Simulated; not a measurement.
# B2Na2Ir4K4, r2SCAN: a self-consistent calculation at fixed positions

Program: an electronic-structure code (development build), plane waves with its own PAW datasets. The cell is a known structure type with other elements put in, at an estimated volume. It was generated, and needn't be a real material.

## Input

Lengths are in Å, energies in eV and positions fractional. Keys for the starting density, mixing and convergence are left out.

```yaml
crystal:
  lattice:
    - [0.0, 4.972558, 0.0]
    - [6.242359, -2.486279, 0.0]
    - [-0.063381, 2.486279, -10.307988]
  atoms:
    - { symbol: B, position: [0.5, 0.0, 0.0] }
    - { symbol: Na, position: [0.29713, 0.46063, 0.86637] }
    - { symbol: Na, position: [0.70287, 0.53937, 0.13363] }
    - { symbol: Ir, position: [0.46684, 0.30779, 0.37411] }
    - { symbol: Ir, position: [0.53316, 0.69221, 0.62589] }
    - { symbol: K, position: [0.01732, 0.8547, 0.82006] }
    - { symbol: K, position: [0.98268, 0.1453, 0.17994] }
    - { symbol: B, position: [0.5, 0.5, 0.5] }
    - { symbol: Ir, position: [0.33593, 0.76023, 0.08837] }
    - { symbol: Ir, position: [0.66407, 0.23977, 0.91163] }
    - { symbol: K, position: [0.17723, 0.7629, 0.40844] }
    - { symbol: K, position: [0.82277, 0.2371, 0.59156] }
kpoints:
  mp_grid: { grid: [4, 3, 2], shift: [0.0, 0.0, 0.0] }
magnetization:
  spin_polarized: false
scf:
  occupations: { method: fermi_dirac }
  lower_state_search: "off"
hamiltonian:
  pseudopotentials: { kind: paw }
  xc: r2scan
basis:
  ecutwfc: 500
```

## Result

- Free energy: -57248.1974 eV per cell, -4770.6831 eV per atom (its zero depends on the PAW datasets)
- Energy extrapolated to zero smearing: -57248.1501 eV per cell
- Valence electrons: 128
- k-points at the start of the run: 14
- Spin: not polarised

Electrons near each atom are the smooth valence density's integral over a sphere (radii in Å: B 1.15, Na 1.40, Ir 1.40, K 1.40). The spheres may overlap, only waves up to 11 Å⁻¹ are summed, and the values aren't ionic charges.

| Atom | Electrons |
|---|---|
| B 1 | 4.02 |
| Na 2 | 8.38 |
| Na 3 | 8.38 |
| Ir 4 | 16.23 |
| Ir 5 | 16.23 |
| K 6 | 7.84 |
| K 7 | 7.84 |
| B 8 | 4.00 |
| Ir 9 | 16.25 |
| Ir 10 | 16.25 |
| K 11 | 7.85 |
| K 12 | 7.85 |

Long-wave Fourier components of the smooth valence density, as its integral over the cell times exp(-iG·r), in electrons:

| h k l | d, Å | Re | Im |
|---|---|---|---|
| 0 0 1 | 10.308 | 9.37 | 0.00 |
| 0 1 0 | 6.242 | -14.2 | 0.00 |
| 0 1 -1 | 5.354 | 9.81 | 0.00 |
| 0 1 1 | 5.325 | 2.69 | 0.00 |
| 0 0 2 | 5.154 | 12.4 | 0.00 |
| 1 0 0 | 4.510 | -29.8 | 0.00 |
| 1 -1 1 | 4.510 | -29.8 | 0.00 |
| 1 0 1 | 4.506 | -5.83 | 0.00 |
| 1 -1 0 | 4.506 | -5.83 | 0.00 |
| 0 1 -2 | 3.986 | -32.7 | 0.00 |
| 0 1 2 | 3.962 | 28.6 | 0.00 |
| 1 0 -1 | 3.838 | 12.7 | 0.00 |
| 1 -1 2 | 3.838 | 12.7 | 0.00 |
| 1 0 2 | 3.830 | -3.09 | 0.00 |

This state isn't known to be the ground state.
